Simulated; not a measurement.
# Pb2N2Ir, PBE with spin-orbit coupling: a self-consistent calculation at fixed positions

Program: an electronic-structure code (development build), plane waves with its own PAW datasets. The cell is a crystal's, with a point defect. It was generated, and needn't be a real material.

## Input

Lengths are in Å, energies in eV and positions fractional. Keys for the starting density, mixing and convergence are left out.

```yaml
crystal:
  lattice:
    - [3.984819, 0.039178, 0.018935]
    - [-1.95848, 3.520455, -0.042445]
    - [0.030298, -0.060929, 6.581527]
  atoms:
    - { symbol: Pb, position: [0.3688, 0.652225, 0.99756] }
    - { symbol: Pb, position: [0.683095, 0.350216, 0.558878] }
    - { symbol: "N", position: [0.323985, 0.703583, 0.407517] }
    - { symbol: "N", position: [0.545973, 0.25644, 0.8696] }
    - { symbol: Ir, position: [0.033125, 0.976165, 0.633418], spin: 1, spin_axis: [0.0046, -0.00926, 0.99995] }
kpoints:
  mp_grid: { grid: [5, 5, 3], shift: [0.5, 0.5, 0.5] }
magnetization:
  noncollinear: true
  spin_orbit: true
scf:
  occupations: { method: methfessel_paxton, width: 0.0131 }
hamiltonian:
  pseudopotentials: { kind: paw_fr }
  xc: pbe
basis:
  ecutwfc: 420
```

## Result

- Free energy: -36614.9978 eV per cell, -7322.9996 eV per atom (its zero depends on the PAW datasets)
- Energy extrapolated to zero smearing: -36614.9979 eV per cell
- Valence electrons: 55
- k-points at the start of the run: 75
- Spin: spinor wavefunctions
- Total spin moment of the cell: about (0.0, 0.1, 0.0) μB

Electrons near each atom are the smooth valence density's integral over a sphere (radii in Å: Pb 1.40, N 1.02, Ir 1.40). The spheres may overlap, only waves up to 11 Å⁻¹ are summed, and the values aren't ionic charges. The spin moments are the program's own, under a smooth weight round each atom that overlaps its neighbours', so an atom can show some of a neighbour's spin and they needn't add up to the total.

| Atom | Electrons | Spin moment (x, y, z), μB |
|---|---|---|
| Pb 1 | 12.01 | 0.00, 0.00, 0.00 |
| Pb 2 | 12.85 | 0.00, 0.00, 0.00 |
| N 3 | 4.43 | -0.01, 0.02, 0.00 |
| N 4 | 4.74 | -0.01, 0.01, 0.00 |
| Ir 5 | 16.39 | -0.01, 0.03, 0.01 |

Long-wave Fourier components of the smooth valence density, as its integral over the cell times exp(-iG·r), in electrons:

| h k l | d, Å | Re | Im |
|---|---|---|---|
| 0 0 1 | 6.580 | -10.0 | 16.6 |
| 0 1 0 | 3.539 | 0.00 | 1.59 |
| 1 0 0 | 3.501 | -3.45 | -3.10 |
| 1 -1 0 | 3.443 | 0.90 | -4.12 |
| 0 0 2 | 3.290 | 14.2 | -9.11 |
| 0 1 -1 | 3.142 | -11.8 | -0.27 |
| 0 1 1 | 3.093 | -0.95 | 12.2 |
| 1 0 -1 | 3.092 | -6.66 | -12.3 |
| 1 0 1 | 3.090 | -13.4 | -2.86 |
| 1 -1 1 | 3.073 | 5.67 | 18.2 |
| 1 -1 -1 | 3.029 | -11.6 | 5.21 |
| 0 1 -2 | 2.433 | -5.27 | 8.49 |
| 1 -1 2 | 2.400 | -10.0 | -4.56 |
| 1 0 -2 | 2.399 | -10.1 | 8.47 |

This state isn't known to be the ground state.
